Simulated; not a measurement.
# Tl4Bi2Hf2S8, PBE: a self-consistent calculation at fixed positions

Program: an electronic-structure code (development build), plane waves with its own PAW datasets. The cell is a known structure type with other elements put in, at an estimated volume. It was generated, and needn't be a real material.

## Input

Lengths are in Å, energies in eV and positions fractional. Keys for the starting density, mixing and convergence are left out.

```yaml
crystal:
  lattice:
    - [0.0, 8.202828, 0.0]
    - [7.713431, -4.101414, 0.0]
    - [2.207878, 0.0, -6.31708]
  atoms:
    - { symbol: Tl, position: [0.62371, 0.49846, 0.76947] }
    - { symbol: Tl, position: [0.12525, 0.50154, 0.73053] }
    - { symbol: Tl, position: [0.37629, 0.50154, 0.23053] }
    - { symbol: Tl, position: [0.87475, 0.49846, 0.26947] }
    - { symbol: Bi, position: [0.62321, 0.0, 0.75] }
    - { symbol: Bi, position: [0.37679, 0.0, 0.25] }
    - { symbol: Hf, position: [0.12089, 0.0, 0.75] }
    - { symbol: Hf, position: [0.87911, 0.0, 0.25] }
    - { symbol: S, position: [0.1977, 0.1916, 0.9972] }
    - { symbol: S, position: [0.0061, 0.8084, 0.5028] }
    - { symbol: S, position: [0.8023, 0.8084, 0.0028] }
    - { symbol: S, position: [0.9939, 0.1916, 0.4972] }
    - { symbol: S, position: [0.4434, 0.2138, 0.5362] }
    - { symbol: S, position: [0.2296, 0.7862, 0.9638] }
    - { symbol: S, position: [0.5566, 0.7862, 0.4638] }
    - { symbol: S, position: [0.7704, 0.2138, 0.0362] }
kpoints:
  mp_grid: { grid: [3, 3, 3], shift: [0.0, 0.0, 0.5] }
magnetization:
  spin_polarized: false
scf:
  occupations: { method: fermi_dirac }
  lower_state_search: "off"
hamiltonian:
  pseudopotentials: { kind: paw }
  xc: pbe
basis:
  ecutwfc: 420
```

## Result

- Free energy: -109240.4984 eV per cell, -6827.5312 eV per atom (its zero depends on the PAW datasets)
- Energy extrapolated to zero smearing: -109240.3731 eV per cell
- Valence electrons: 182
- k-points at the start of the run: 10
- Spin: not polarised

Electrons near each atom are the smooth valence density's integral over a sphere (radii in Å: Tl 1.40, Bi 1.40, Hf 1.40, S 1.32). The spheres may overlap, only waves up to 11 Å⁻¹ are summed, and the values aren't ionic charges.

| Atom | Electrons |
|---|---|
| Tl 1 | 11.18 |
| Tl 2 | 11.18 |
| Tl 3 | 11.18 |
| Tl 4 | 11.18 |
| Bi 5 | 12.60 |
| Bi 6 | 12.60 |
| Hf 7 | 23.95 |
| Hf 8 | 23.95 |
| S 9 | 5.38 |
| S 10 | 5.38 |
| S 11 | 5.38 |
| S 12 | 5.38 |
| S 13 | 5.31 |
| S 14 | 5.31 |
| S 15 | 5.31 |
| S 16 | 5.31 |

Long-wave Fourier components of the smooth valence density, as its integral over the cell times exp(-iG·r), in electrons:

| h k l | d, Å | Re | Im |
|---|---|---|---|
| 0 1 0 | 7.282 | 40.5 | 0.00 |
| 1 0 0 | 7.147 | 21.1 | 0.00 |
| 1 -1 0 | 7.147 | 21.1 | 0.00 |
| 1 0 1 | 5.167 | 17.1 | 0.00 |
| 1 -1 -1 | 5.167 | -17.1 | 0.00 |
| 1 0 -1 | 4.393 | -17.0 | 0.00 |
| 1 -1 1 | 4.393 | 17.0 | 0.00 |
| 1 1 0 | 4.178 | 16.0 | 0.00 |
| 1 -2 0 | 4.178 | 16.0 | 0.00 |
| 2 -1 0 | 4.101 | -0.49 | 0.00 |
| 1 1 1 | 4.054 | 17.9 | 0.00 |
| 1 -2 -1 | 4.054 | -17.9 | 0.00 |
| 0 2 0 | 3.641 | 67.5 | 0.00 |
| 2 0 0 | 3.574 | 2.57 | 0.00 |

This state isn't known to be the ground state.
